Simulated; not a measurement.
# Pt4Hg2Se6, revPBE: a self-consistent calculation at fixed positions

Program: an electronic-structure code (development build), plane waves with its own PAW datasets. The cell matches entry 9016399 of the Crystallography Open Database, at 0.983 times its volume per atom.

## Input

Lengths are in Å, energies in eV and positions fractional. Keys for the starting density, mixing and convergence are left out.

```yaml
crystal:
  lattice:
    - [7.304583, 0.0, 0.0]
    - [0.0, 7.304583, 0.0]
    - [0.0, 0.0, 5.264425]
  atoms:
    - { symbol: Pt, position: [0.0, 0.0, 0.0] }
    - { symbol: Pt, position: [0.5, 0.0, 0.0] }
    - { symbol: Pt, position: [0.0, 0.5, 0.0] }
    - { symbol: Pt, position: [0.5, 0.5, 0.0] }
    - { symbol: Hg, position: [0.33333, 0.66667, 0.3507] }
    - { symbol: Hg, position: [0.66667, 0.33333, 0.6493] }
    - { symbol: Se, position: [0.8196, 0.1804, 0.2492] }
    - { symbol: Se, position: [0.8196, 0.6392, 0.2492] }
    - { symbol: Se, position: [0.3608, 0.1804, 0.2492] }
    - { symbol: Se, position: [0.1804, 0.8196, 0.7508] }
    - { symbol: Se, position: [0.6392, 0.8196, 0.7508] }
    - { symbol: Se, position: [0.1804, 0.3608, 0.7508] }
kpoints:
  mp_grid: { grid: [3, 3, 4], shift: [0.5, 0.5, 0.0] }
magnetization:
  spin_polarized: false
scf:
  occupations: { method: fermi_dirac }
  lower_state_search: "off"
hamiltonian:
  pseudopotentials: { kind: paw }
  xc: revpbe
basis:
  ecutwfc: 420
```

## Result

- Free energy: -110612.8533 eV per cell, -9217.7378 eV per atom (its zero depends on the PAW datasets)
- Energy extrapolated to zero smearing: -110612.7322 eV per cell
- Valence electrons: 208
- k-points at the start of the run: 14
- Spin: not polarised

Electrons near each atom are the smooth valence density's integral over a sphere (radii in Å: Pt 1.40, Hg 1.40, Se 1.40). The spheres may overlap, only waves up to 11 Å⁻¹ are summed, and the values aren't ionic charges.

| Atom | Electrons |
|---|---|
| Pt 1 | 17.03 |
| Pt 2 | 17.45 |
| Pt 3 | 17.45 |
| Pt 4 | 16.84 |
| Hg 5 | 18.60 |
| Hg 6 | 18.60 |
| Se 7 | 15.06 |
| Se 8 | 15.26 |
| Se 9 | 15.26 |
| Se 10 | 15.06 |
| Se 11 | 15.26 |
| Se 12 | 15.26 |

Long-wave Fourier components of the smooth valence density, as the integral over the cell of the density times exp(-iG·r), in electrons:

| h k l | d, Å | Re | Im |
|---|---|---|---|
| 0 1 0 | 7.305 | -12.2 | 0.00 |
| 1 0 0 | 7.305 | -12.2 | 0.00 |
| 0 0 1 | 5.264 | 40.8 | 0.00 |
| 1 1 0 | 5.165 | 7.87 | 0.00 |
| 1 -1 0 | 5.165 | -11.0 | 0.00 |
| 0 1 1 | 4.271 | 3.98 | 0.00 |
| 0 1 -1 | 4.271 | 14.4 | 0.00 |
| 1 0 1 | 4.271 | 14.4 | 0.00 |
| 1 0 -1 | 4.271 | 3.98 | 0.00 |
| 1 1 1 | 3.687 | -17.1 | 0.00 |
| 1 1 -1 | 3.687 | -17.1 | 0.00 |
| 1 -1 1 | 3.687 | 3.26 | 0.00 |
| 1 -1 -1 | 3.687 | 13.5 | 0.00 |
| 0 2 0 | 3.652 | 0.98 | 0.00 |

This state isn't known to be the ground state.
